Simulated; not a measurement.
# Br6Ti2Na2, a composed functional: a self-consistent calculation at fixed positions

Program: an electronic-structure code (development build), plane waves with its own PAW datasets. The cell is a known structure type with other elements put in, at an estimated volume. It was generated, and needn't be a real material.

## Input

Lengths are in Å, energies in eV and positions fractional. Keys for the starting density, mixing and convergence are left out.

```yaml
crystal:
  lattice:
    - [3.638997, 6.302927, 0.0]
    - [-3.638997, 6.302927, 0.0]
    - [0.0, 0.0, 6.04313]
  atoms:
    - { symbol: Br, position: [0.163, 0.163, 0.25] }
    - { symbol: Br, position: [0.837, 0.326, 0.75] }
    - { symbol: Br, position: [0.674, 0.163, 0.25] }
    - { symbol: Br, position: [0.837, 0.837, 0.75] }
    - { symbol: Br, position: [0.163, 0.674, 0.25] }
    - { symbol: Br, position: [0.326, 0.837, 0.75] }
    - { symbol: Ti, position: [0.0, 0.0, 0.0] }
    - { symbol: Ti, position: [0.0, 0.0, 0.5] }
    - { symbol: Na, position: [0.3333, 0.3334, 0.75] }
    - { symbol: Na, position: [0.6666, 0.6667, 0.25] }
kpoints:
  mp_grid: { grid: [2, 2, 2], shift: [0, 0, 0] }
magnetization:
  spin_polarized: false
scf:
  occupations: { method: fermi_dirac, width: 0.0108 }
hamiltonian:
  pseudopotentials: { kind: paw }
  xc:
    exchange: pbe
    correlation: pbe
    exx: { coeff: 0.183, omega: 0.232 }
basis:
  ecutwfc: 420
```

## Result

The hybrid ran on the mesh above. Its free energy and density were then corrected to a 3×3×3 mesh, by adding the change that a PBE run showed between the two meshes.

- Free energy: -24689.5501 eV per cell, -2468.9550 eV per atom (its zero depends on the PAW datasets)
- Valence electrons: 84
- k-points at the start of the run: 6
- Spin: not polarised

Electrons near each atom are the smooth valence density's integral over a sphere (radii in Å: Br 1.40, Ti 1.40, Na 1.40). The spheres may overlap, only waves up to 11 Å⁻¹ are summed, and the values aren't ionic charges.

| Atom | Electrons |
|---|---|
| Br 1 | 6.20 |
| Br 2 | 6.20 |
| Br 3 | 6.20 |
| Br 4 | 6.20 |
| Br 5 | 6.20 |
| Br 6 | 6.20 |
| Ti 7 | 11.03 |
| Ti 8 | 11.03 |
| Na 9 | 8.04 |
| Na 10 | 8.04 |

Long-wave Fourier components of the smooth valence density, as its integral over the cell times exp(-iG·r), in electrons:

| h k l | d, Å | Re | Im |
|---|---|---|---|
| 0 1 0 | 6.303 | 19.6 | 0.00 |
| 1 0 0 | 6.303 | 19.6 | 0.00 |
| 1 1 0 | 6.303 | 19.6 | 0.00 |
| 0 1 1 | 4.362 | 5.14 | 0.00 |
| 0 1 -1 | 4.362 | -5.14 | 0.00 |
| 1 0 1 | 4.362 | 5.14 | 0.00 |
| 1 0 -1 | 4.362 | -5.14 | 0.00 |
| 1 1 1 | 4.362 | -5.12 | 0.00 |
| 1 1 -1 | 4.362 | 5.12 | 0.00 |
| 1 -1 0 | 3.639 | 23.1 | 0.01 |
| 1 2 0 | 3.639 | 23.1 | 0.00 |
| 2 1 0 | 3.639 | 23.1 | 0.00 |
| 0 2 0 | 3.151 | -0.72 | 0.00 |
| 2 0 0 | 3.151 | -0.72 | 0.00 |

This state isn't known to be the ground state.
